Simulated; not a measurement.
# Hf2Cr2Ge2, LDA +U with spin-orbit coupling: a self-consistent calculation at fixed positions

Program: an electronic-structure code (development build), plane waves with its own PAW datasets. The cell is a known structure type with other elements put in, then strained and with its atoms displaced. It was generated, and needn't be a real material.

## Input

Lengths are in Å, energies in eV and positions fractional. Keys for the starting density, mixing and convergence are left out.

```yaml
crystal:
  lattice:
    - [3.489183, -0.029436, -0.022394]
    - [-0.029436, 3.480004, 0.016234]
    - [-0.049185, 0.035657, 7.507355]
  atoms:
    - { symbol: Hf, position: [0.953337, 0.515849, 0.267139] }
    - { symbol: Hf, position: [0.453992, 0.064598, 0.731794] }
    - { symbol: Cr, position: [0.945052, 0.486948, 0.595208], spin: 3, spin_axis: [-0.00655, 0.00475, 0.99997] }
    - { symbol: Cr, position: [0.530655, 0.982061, 0.396321], spin: -3, spin_axis: [-0.00655, 0.00475, 0.99997] }
    - { symbol: Ge, position: [0.998865, 0.016285, 0.051013] }
    - { symbol: Ge, position: [0.526578, 0.515443, 0.997869] }
kpoints:
  mp_grid: { grid: [5, 5, 3], shift: [0.0, 0.0, 0.0] }
magnetization:
  noncollinear: true
  spin_orbit: true
scf:
  occupations: { method: fermi_dirac }
hamiltonian:
  pseudopotentials: { kind: paw_fr }
  xc: lda
  hubbard:
    projectors: all-electron-ortho-atomic
    sites: [{ species: Cr, l: d, u_eff: 1.25 }]
basis:
  ecutwfc: 420
```

## Result

- Free energy: -46060.1672 eV per cell, -7676.6945 eV per atom (its zero depends on the PAW datasets)
- Energy extrapolated to zero smearing: -46060.0773 eV per cell
- Valence electrons: 108
- k-points at the start of the run: 75
- Spin: spinor wavefunctions
- Total spin moment of the cell: about (0.0, 0.2, 0.0) μB

Electrons near each atom are the smooth valence density's integral over a sphere (radii in Å: Hf 1.40, Cr 1.40, Ge 1.40). The spheres may overlap, only waves up to 11 Å⁻¹ are summed, and the values aren't ionic charges. The spin moments are the program's own, under a smooth weight round each atom that overlaps its neighbours', so an atom can show some of a neighbour's spin and they needn't add up to the total.

| Atom | Electrons | Spin moment (x, y, z), μB |
|---|---|---|
| Hf 1 | 24.85 | 0.00, -0.01, 0.00 |
| Hf 2 | 24.43 | 0.00, 0.01, 0.00 |
| Cr 3 | 13.67 | -0.44, -2.43, 0.14 |
| Cr 4 | 13.66 | 0.43, 2.54, -0.14 |
| Ge 5 | 13.74 | 0.00, 0.01, 0.00 |
| Ge 6 | 13.61 | 0.00, 0.01, 0.00 |

Eigenvalues of the Hubbard occupation matrices (spin and orbital together):

- Cr 3 3d: 0.15 0.19 0.22 0.24 0.29 0.75 0.78 0.80 0.83 0.85
- Cr 4 3d: 0.15 0.18 0.19 0.24 0.26 0.76 0.79 0.82 0.84 0.85

Long-wave Fourier components of the smooth valence density, as its integral over the cell times exp(-iG·r), in electrons:

| h k l | d, Å | Re | Im |
|---|---|---|---|
| 0 0 1 | 7.507 | -1.06 | -4.53 |
| 0 0 2 | 3.753 | -12.4 | -6.12 |
| 1 0 0 | 3.489 | -0.24 | 7.46 |
| 0 1 0 | 3.479 | -1.60 | -5.39 |
| 1 0 -1 | 3.179 | -9.85 | 24.4 |
| 0 1 1 | 3.168 | 9.51 | 20.2 |
| 1 0 1 | 3.148 | 9.40 | -29.2 |
| 0 1 -1 | 3.146 | -9.81 | -19.3 |
| 1 0 -2 | 2.572 | -0.17 | 17.2 |
| 0 1 2 | 2.564 | -5.20 | 8.37 |
| 0 1 -2 | 2.540 | 2.46 | 0.79 |
| 1 0 2 | 2.539 | -1.82 | -11.3 |
| 0 0 3 | 2.502 | 28.2 | -6.22 |
| 1 -1 0 | 2.485 | -24.0 | -14.8 |

This state isn't known to be the ground state.
